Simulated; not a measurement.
# YTl, a composed functional: a self-consistent calculation at fixed positions

Program: an electronic-structure code (development build), plane waves with its own PAW datasets. The cell matches entry 1527195 of the Crystallography Open Database, at 1.045 times its volume per atom.

## Input

Lengths are in Å, energies in eV and positions fractional. Keys for the starting density, mixing and convergence are left out.

```yaml
crystal:
  lattice:
    - [3.80675175, 0.0, 0.0]
    - [0.0, 3.80675175, 0.0]
    - [0.0, 0.0, 3.80675175]
  atoms:
    - { symbol: "Y", position: [0.5, 0.5, 0.5] }
    - { symbol: Tl, position: [0.0, 0.0, 0.0] }
kpoints:
  mp_grid: { grid: [5, 5, 5], shift: [0.5, 0.5, 0.5] }
magnetization:
  spin_polarized: false
scf:
  occupations: { method: gaussian, width: 0.1108 }
  lower_state_search: "off"
hamiltonian:
  pseudopotentials: { kind: paw }
  xc:
    exchange: { pbe: { weight: 1.0, kappa: 1.299, mu: 0.2167 } }
    correlation: pbe
basis:
  ecutwfc: 420
```

## Result

- Free energy: -15303.4316 eV per cell, -7651.7158 eV per atom (its zero depends on the PAW datasets)
- Energy extrapolated to zero smearing: -15303.4267 eV per cell
- Valence electrons: 24
- k-points at the start of the run: 10
- Spin: not polarised

Electrons near each atom are the smooth valence density's integral over a sphere (radii in Å: Y 1.40, Tl 1.40). The spheres may overlap, only waves up to 11 Å⁻¹ are summed, and the values aren't ionic charges.

| Atom | Electrons |
|---|---|
| Y 1 | 8.81 |
| Tl 2 | 11.39 |

Long-wave Fourier components of the smooth valence density, as its integral over the cell times exp(-iG·r), in electrons:

| h k l | d, Å | Re | Im |
|---|---|---|---|
| 0 0 1 | 3.807 | 2.03 | 0.00 |
| 0 1 0 | 3.807 | 2.03 | 0.00 |
| 1 0 0 | 3.807 | 2.03 | 0.00 |
| 0 1 1 | 2.692 | 10.6 | 0.00 |
| 0 1 -1 | 2.692 | 10.6 | 0.00 |
| 1 0 1 | 2.692 | 10.6 | 0.00 |
| 1 0 -1 | 2.692 | 10.6 | 0.00 |
| 1 1 0 | 2.692 | 10.6 | 0.00 |
| 1 -1 0 | 2.692 | 10.6 | 0.00 |
| 1 1 1 | 2.198 | 1.00 | 0.00 |
| 1 1 -1 | 2.198 | 1.00 | 0.00 |
| 1 -1 1 | 2.198 | 1.00 | 0.00 |
| 1 -1 -1 | 2.198 | 1.00 | 0.00 |
| 0 0 2 | 1.903 | 6.05 | 0.00 |

This state isn't known to be the ground state.
